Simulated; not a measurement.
# Cu2O4Ag2, PBE +U: a self-consistent calculation at fixed positions

Program: an electronic-structure code (development build), plane waves with its own PAW datasets. The cell is strained, with displaced atoms. It was generated, and needn't be a real material.

## Input

Lengths are in Å, energies in eV and positions fractional. Keys for the starting density, mixing and convergence are left out.

```yaml
crystal:
  lattice:
    - [1.534809, 2.594999, 0.083117]
    - [-1.486475, 2.567093, 0.132898]
    - [-0.203042, 0.508674, 12.480761]
  atoms:
    - { symbol: Cu, position: [0.86543, 0.05794, 0.994865], spin: 1.0 }
    - { symbol: Cu, position: [0.037248, 0.046338, 0.505214], spin: 1.0 }
    - { symbol: O, position: [0.263541, 0.29407, 0.100014] }
    - { symbol: O, position: [0.567191, 0.749835, 0.584132] }
    - { symbol: O, position: [0.312763, 0.310335, 0.410125] }
    - { symbol: O, position: [0.647215, 0.758572, 0.906427] }
    - { symbol: Ag, position: [0.416902, 0.38134, 0.243622] }
    - { symbol: Ag, position: [0.713365, 0.697344, 0.752885] }
kpoints:
  mp_grid: { grid: [7, 7, 2], shift: [0.0, 0.0, 0.0] }
magnetization:
  spin_polarized: true
scf:
  occupations: { method: fermi_dirac }
hamiltonian:
  pseudopotentials: { kind: paw }
  xc: pbe
  hubbard:
    projectors: all-electron-ortho-atomic
    sites: [{ species: Cu, l: d, u_eff: 5.88 }]
basis:
  ecutwfc: 420
```

## Result

- Free energy: -30688.6737 eV per cell, -3836.0842 eV per atom (its zero depends on the PAW datasets)
- Energy extrapolated to zero smearing: -30688.5940 eV per cell
- Valence electrons: 100
- k-points at the start of the run: 50
- Spin: collinear
- Total spin moment of the cell: about 2.9 μB

Electrons near each atom are the smooth valence density's integral over a sphere (radii in Å: Cu 1.40, O 0.95, Ag 1.40). The spheres may overlap, only waves up to 11 Å⁻¹ are summed, and the values aren't ionic charges. The spin moments are the program's own, from other spheres that don't overlap.

| Atom | Electrons | Spin moment, μB |
|---|---|---|
| Cu 1 | 18.91 | 0.63 |
| Cu 2 | 19.63 | 0.61 |
| O 3 | 5.56 | 0.40 |
| O 4 | 5.66 | 0.26 |
| O 5 | 5.58 | 0.36 |
| O 6 | 5.66 | 0.32 |
| Ag 7 | 18.20 | 0.07 |
| Ag 8 | 18.20 | 0.03 |

Long-wave Fourier components of the smooth valence density, as the integral over the cell of the density times exp(-iG·r), in electrons:

| h k l | d, Å | Re | Im |
|---|---|---|---|
| 0 0 1 | 12.443 | 0.68 | 0.84 |
| 0 0 2 | 6.222 | 10.2 | -0.73 |
| 0 0 3 | 4.148 | -4.47 | 3.26 |
| 0 0 4 | 3.111 | 42.6 | 1.29 |
| 1 0 0 | 2.628 | 1.83 | 9.51 |
| 0 1 0 | 2.582 | 11.3 | -5.17 |
| 1 0 1 | 2.578 | -25.8 | 19.9 |
| 1 1 0 | 2.574 | 6.02 | 2.53 |
| 1 0 -1 | 2.565 | 20.8 | 8.57 |
| 0 1 1 | 2.564 | -26.1 | 5.72 |
| 1 1 1 | 2.563 | 20.1 | 2.46 |
| 0 1 -1 | 2.493 | 25.1 | -7.80 |
| 0 0 5 | 2.489 | 2.58 | 5.87 |
| 1 1 -1 | 2.480 | -22.7 | 23.5 |

This state isn't known to be the ground state.
